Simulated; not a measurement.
# Ga2K2Se4, HSE06: a self-consistent calculation at fixed positions

Program: an electronic-structure code (development build), plane waves with its own PAW datasets. The cell is a known structure type with other elements put in, then strained and with its atoms displaced. It was generated, and needn't be a real material.

## Input

Lengths are in Å, energies in eV and positions fractional. Keys for the starting density, mixing and convergence are left out.

```yaml
crystal:
  lattice:
    - [3.667401, 5.970509, -0.001619]
    - [3.654841, -5.962873, 0.007916]
    - [2.269812, 0.006614, -5.32734]
  atoms:
    - { symbol: Ga, position: [0.993804, 0.997756, 0.745853] }
    - { symbol: Ga, position: [0.984628, 0.991079, 0.272279] }
    - { symbol: K, position: [0.345821, 0.644669, 0.792569] }
    - { symbol: K, position: [0.637804, 0.342011, 0.251784] }
    - { symbol: Se, position: [0.276061, 0.092318, 0.907821] }
    - { symbol: Se, position: [0.903658, 0.710195, 0.564557] }
    - { symbol: Se, position: [0.686984, 0.911337, 0.096544] }
    - { symbol: Se, position: [0.09167, 0.289104, 0.384162] }
kpoints:
  mp_grid: { grid: [2, 2, 2], shift: [0, 0, 0] }
magnetization:
  spin_polarized: false
scf:
  occupations: { method: cold, width: 0.0121 }
hamiltonian:
  pseudopotentials: { kind: paw }
  xc: hse06
basis:
  ecutwfc: 420
```

## Result

The hybrid ran on the mesh above. Its free energy and density were then corrected to a 3×3×4 mesh, by adding the change that a PBE run showed between the two meshes.

- Free energy: -32532.8829 eV per cell, -4066.6104 eV per atom (its zero depends on the PAW datasets)
- Valence electrons: 108
- k-points at the start of the run: 8
- Spin: not polarised

Electrons near each atom are the smooth valence density's integral over a sphere (radii in Å: Ga 1.40, K 1.40, Se 1.40). The spheres may overlap, only waves up to 11 Å⁻¹ are summed, and the values aren't ionic charges.

| Atom | Electrons |
|---|---|
| Ga 1 | 12.47 |
| Ga 2 | 12.95 |
| K 3 | 7.79 |
| K 4 | 7.78 |
| Se 5 | 15.25 |
| Se 6 | 15.40 |
| Se 7 | 15.16 |
| Se 8 | 15.33 |

Long-wave Fourier components of the smooth valence density, as the integral over the cell of the density times exp(-iG·r), in electrons:

| h k l | d, Å | Re | Im |
|---|---|---|---|
| 1 -1 0 | 5.967 | 36.7 | 1.93 |
| 1 0 0 | 5.871 | 30.0 | 0.53 |
| 0 1 0 | 5.864 | 31.7 | 0.14 |
| 0 0 1 | 5.329 | -0.12 | -4.29 |
| 1 0 1 | 4.857 | -10.2 | -4.82 |
| 0 1 1 | 4.848 | 5.74 | -0.87 |
| 1 -1 1 | 3.978 | 11.6 | 4.86 |
| 1 -1 -1 | 3.971 | -18.3 | 3.45 |
| 1 1 1 | 3.542 | 1.50 | 0.45 |
| 2 -1 0 | 3.428 | 25.6 | -2.64 |
| 1 -2 0 | 3.424 | 23.9 | 1.81 |
| 0 1 -1 | 3.410 | 32.5 | -1.41 |
| 1 0 -1 | 3.409 | -39.1 | -3.05 |
| 1 1 0 | 3.369 | -4.68 | 0.83 |

This state isn't known to be the ground state.
